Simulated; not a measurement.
# Ga4Ce2, PBE0: a self-consistent calculation at fixed positions

Program: an electronic-structure code (development build), plane waves with its own PAW datasets. The cell is a known structure type with other elements put in, at an estimated volume. It was generated, and needn't be a real material.

## Input

Lengths are in Å, energies in eV and positions fractional. Keys for the starting density, mixing and convergence are left out.

```yaml
crystal:
  lattice:
    - [0.0, 4.329468, 0.0]
    - [6.988504, -2.164734, 0.0]
    - [0.0, 0.0, -4.469304]
  atoms:
    - { symbol: Ga, position: [0.0, 0.0, 0.0] }
    - { symbol: Ga, position: [0.176, 0.352, 0.5] }
    - { symbol: Ga, position: [0.824, 0.648, 0.5] }
    - { symbol: Ga, position: [0.5, 0.0, 0.5] }
    - { symbol: Ce, position: [0.351, 0.702, 0.0] }
    - { symbol: Ce, position: [0.649, 0.298, 0.0] }
kpoints:
  mp_grid: { grid: [3, 2, 2], shift: [0, 0, 0] }
magnetization:
  spin_polarized: false
scf:
  occupations: { method: gaussian, width: 0.0304 }
hamiltonian:
  pseudopotentials: { kind: paw }
  xc: pbe0
basis:
  ecutwfc: 420
```

## Result

The hybrid ran on the mesh above. Its free energy and density were then corrected to a 4×3×4 mesh, by adding the change that a PBE run showed between the two meshes.

- Free energy: -28290.9698 eV per cell, -4715.1616 eV per atom (its zero depends on the PAW datasets)
- Valence electrons: 76
- k-points at the start of the run: 8
- Spin: not polarised

Electrons near each atom are the smooth valence density's integral over a sphere (radii in Å: Ga 1.40, Ce 1.40). The spheres may overlap, only waves up to 11 Å⁻¹ are summed, and the values aren't ionic charges.

| Atom | Electrons |
|---|---|
| Ga 1 | 11.93 |
| Ga 2 | 11.93 |
| Ga 3 | 11.93 |
| Ga 4 | 11.90 |
| Ce 5 | 9.33 |
| Ce 6 | 9.33 |

Long-wave Fourier components of the smooth valence density, as the integral over the cell of the density times exp(-iG·r), in electrons:

| h k l | d, Å | Re | Im |
|---|---|---|---|
| 0 1 0 | 6.989 | 3.84 | 0.00 |
| 0 0 1 | 4.469 | -6.76 | 0.00 |
| 1 0 0 | 4.136 | 1.20 | 0.00 |
| 1 -1 0 | 4.136 | 1.23 | 0.00 |
| 0 1 1 | 3.765 | 8.54 | 0.00 |
| 0 1 -1 | 3.765 | 8.54 | 0.00 |
| 0 2 0 | 3.494 | 4.61 | 0.00 |
| 1 1 0 | 3.171 | -9.47 | 0.00 |
| 1 -2 0 | 3.171 | -9.44 | 0.00 |
| 1 0 1 | 3.035 | 4.76 | 0.00 |
| 1 0 -1 | 3.035 | 4.76 | 0.00 |
| 1 -1 1 | 3.035 | 4.75 | 0.00 |
| 1 -1 -1 | 3.035 | 4.75 | 0.00 |
| 0 2 1 | 2.753 | -1.23 | 0.00 |

This state isn't known to be the ground state. Spin polarisation was switched off, and a magnetic state may lie much lower.
